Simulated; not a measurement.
# Si4O8, a composed functional: a self-consistent calculation at fixed positions

Program: an electronic-structure code (development build), plane waves with its own PAW datasets. The cell matches entry 9006301 of the Crystallography Open Database, at 1.010 times its volume per atom.

## Input

Lengths are in Å, energies in eV and positions fractional. Keys for the starting density, mixing and convergence are left out.

```yaml
crystal:
  lattice:
    - [-2.06446222, 2.21731289, 7.8117878]
    - [2.06446222, -2.21731289, 7.8117878]
    - [2.06446222, 2.21731289, -7.8117878]
  atoms:
    - { symbol: Si, position: [0.56134, 0.81134, 0.75] }
    - { symbol: Si, position: [0.93866, 0.68866, 0.25] }
    - { symbol: Si, position: [0.81175, 0.06175, 0.75] }
    - { symbol: Si, position: [0.68825, 0.43825, 0.25] }
    - { symbol: O, position: [0.69644, 0.36527, 0.80753] }
    - { symbol: O, position: [0.05774, 0.88891, 0.69247] }
    - { symbol: O, position: [0.80356, 0.61109, 0.66883] }
    - { symbol: O, position: [0.44226, 0.13473, 0.83117] }
    - { symbol: O, position: [0.25, 0.5724, 0.3224] }
    - { symbol: O, position: [0.75, 0.9276, 0.1776] }
    - { symbol: O, position: [0.55307, 0.75, 0.30307] }
    - { symbol: O, position: [0.94693, 0.25, 0.19693] }
kpoints:
  mp_grid: { grid: [4, 5, 6], shift: [0.0, 0.0, 0.0] }
magnetization:
  spin_polarized: false
scf:
  occupations: { method: fermi_dirac }
  lower_state_search: "off"
hamiltonian:
  pseudopotentials: { kind: paw }
  xc: { exchange: { rpbe: 0.13, b88: 0.87 }, correlation: pbesol }
basis:
  ecutwfc: 420
```

## Result

- Free energy: -7135.2291 eV per cell, -594.6024 eV per atom (its zero depends on the PAW datasets)
- Energy extrapolated to zero smearing: -7135.2291 eV per cell
- Valence electrons: 64
- k-points at the start of the run: 62
- Spin: not polarised

Electrons near each atom are the smooth valence density's integral over a sphere (radii in Å: Si 1.40, O 0.95). The spheres may overlap, only waves up to 11 Å⁻¹ are summed, and the values aren't ionic charges.

| Atom | Electrons |
|---|---|
| Si 1 | 6.88 |
| Si 2 | 6.88 |
| Si 3 | 6.96 |
| Si 4 | 6.96 |
| O 5 | 5.96 |
| O 6 | 5.96 |
| O 7 | 5.96 |
| O 8 | 5.96 |
| O 9 | 5.96 |
| O 10 | 5.96 |
| O 11 | 5.93 |
| O 12 | 5.93 |

Long-wave Fourier components of the smooth valence density, as its integral over the cell times exp(-iG·r), in electrons:

| h k l | d, Å | Re | Im |
|---|---|---|---|
| 1 1 -1 | 7.812 | -0.66 | 0.00 |
| 0 1 -1 | 4.266 | 0.00 | -14.4 |
| 1 0 0 | 4.266 | 0.00 | 14.4 |
| 0 1 0 | 3.992 | 0.00 | 5.25 |
| 1 0 -1 | 3.992 | 0.00 | 5.25 |
| 2 2 -2 | 3.906 | 0.11 | 0.00 |
| 1 2 -2 | 3.376 | 0.00 | 3.99 |
| 2 1 -1 | 3.376 | 0.00 | -3.99 |
| 1 2 -1 | 3.235 | 0.00 | -7.78 |
| 2 1 -2 | 3.235 | 0.00 | -7.78 |
| 0 0 1 | 3.022 | 0.00 | -0.32 |
| 1 -1 0 | 3.022 | 0.00 | 0.32 |
| 0 2 -1 | 2.818 | -0.59 | -0.82 |
| 1 1 0 | 2.818 | 0.59 | -0.82 |

This state isn't known to be the ground state.
